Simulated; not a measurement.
# Ho4Ge4Co2, r2SCAN: a self-consistent calculation at fixed positions

Program: an electronic-structure code (development build), plane waves with its own PAW datasets. The cell is a known structure type with other elements put in, at an estimated volume. It was generated, and needn't be a real material.

## Input

Lengths are in Å, energies in eV and positions fractional. Keys for the starting density, mixing and convergence are left out.

```yaml
crystal:
  lattice:
    - [0.0, 4.26044263, 0.0]
    - [5.17490638, -2.13022182, 0.0]
    - [-0.61012556, 2.13022182, -9.09977323]
  atoms:
    - { symbol: Ho, position: [0.189, 0.26226, 0.88426] }
    - { symbol: Ho, position: [0.811, 0.73774, 0.11574] }
    - { symbol: Ge, position: [0.35428, 0.26256, 0.554] }
    - { symbol: Ge, position: [0.64572, 0.73744, 0.446] }
    - { symbol: Ge, position: [0.4773, 0.8403, 0.8857] }
    - { symbol: Ge, position: [0.5227, 0.1597, 0.1143] }
    - { symbol: Co, position: [0.27258, 0.88199, 0.33683] }
    - { symbol: Co, position: [0.72742, 0.11801, 0.66317] }
    - { symbol: Ho, position: [0.00833, 0.68697, 0.67031] }
    - { symbol: Ho, position: [0.99167, 0.31303, 0.32969] }
kpoints:
  mp_grid: { grid: [5, 4, 2], shift: [0.5, 0.0, 0.5] }
magnetization:
  spin_polarized: false
scf:
  occupations: { method: gaussian, width: 0.0114 }
  lower_state_search: standard
hamiltonian:
  pseudopotentials: { kind: paw }
  xc: r2scan
basis:
  ecutwfc: 500
```

## Result

- Free energy: -72791.7442 eV per cell, -7279.1744 eV per atom (its zero depends on the PAW datasets)
- Energy extrapolated to zero smearing: -72791.7399 eV per cell
- Valence electrons: 174
- k-points at the start of the run: 20
- Spin: not polarised

Electrons near each atom are the smooth valence density's integral over a sphere (radii in Å: Ho 1.40, Ge 1.40, Co 1.39). The spheres may overlap, only waves up to 11 Å⁻¹ are summed, and the values aren't ionic charges.

| Atom | Electrons |
|---|---|
| Ho 1 | 18.92 |
| Ho 2 | 18.92 |
| Ge 3 | 13.11 |
| Ge 4 | 13.11 |
| Ge 5 | 13.19 |
| Ge 6 | 13.19 |
| Co 7 | 16.69 |
| Co 8 | 16.69 |
| Ho 9 | 18.95 |
| Ho 10 | 18.95 |

Long-wave Fourier components of the smooth valence density, as its integral over the cell times exp(-iG·r), in electrons:

| h k l | d, Å | Re | Im |
|---|---|---|---|
| 0 0 1 | 9.100 | -11.5 | 0.00 |
| 0 1 0 | 5.163 | 17.5 | 0.00 |
| 0 1 -1 | 4.625 | -2.71 | 0.00 |
| 0 0 2 | 4.550 | -6.70 | 0.00 |
| 0 1 1 | 4.367 | 11.1 | 0.00 |
| 1 0 0 | 3.870 | 3.83 | 0.00 |
| 1 -1 1 | 3.870 | 3.83 | 0.00 |
| 1 0 1 | 3.829 | -3.29 | 0.00 |
| 1 -1 0 | 3.829 | -3.28 | 0.00 |
| 0 1 -2 | 3.533 | -8.68 | 0.00 |
| 1 -1 2 | 3.342 | -11.4 | 0.00 |
| 1 0 -1 | 3.342 | -11.4 | 0.00 |
| 0 1 2 | 3.306 | 1.78 | 0.00 |
| 1 0 2 | 3.265 | 16.2 | 0.00 |

This state isn't known to be the ground state.
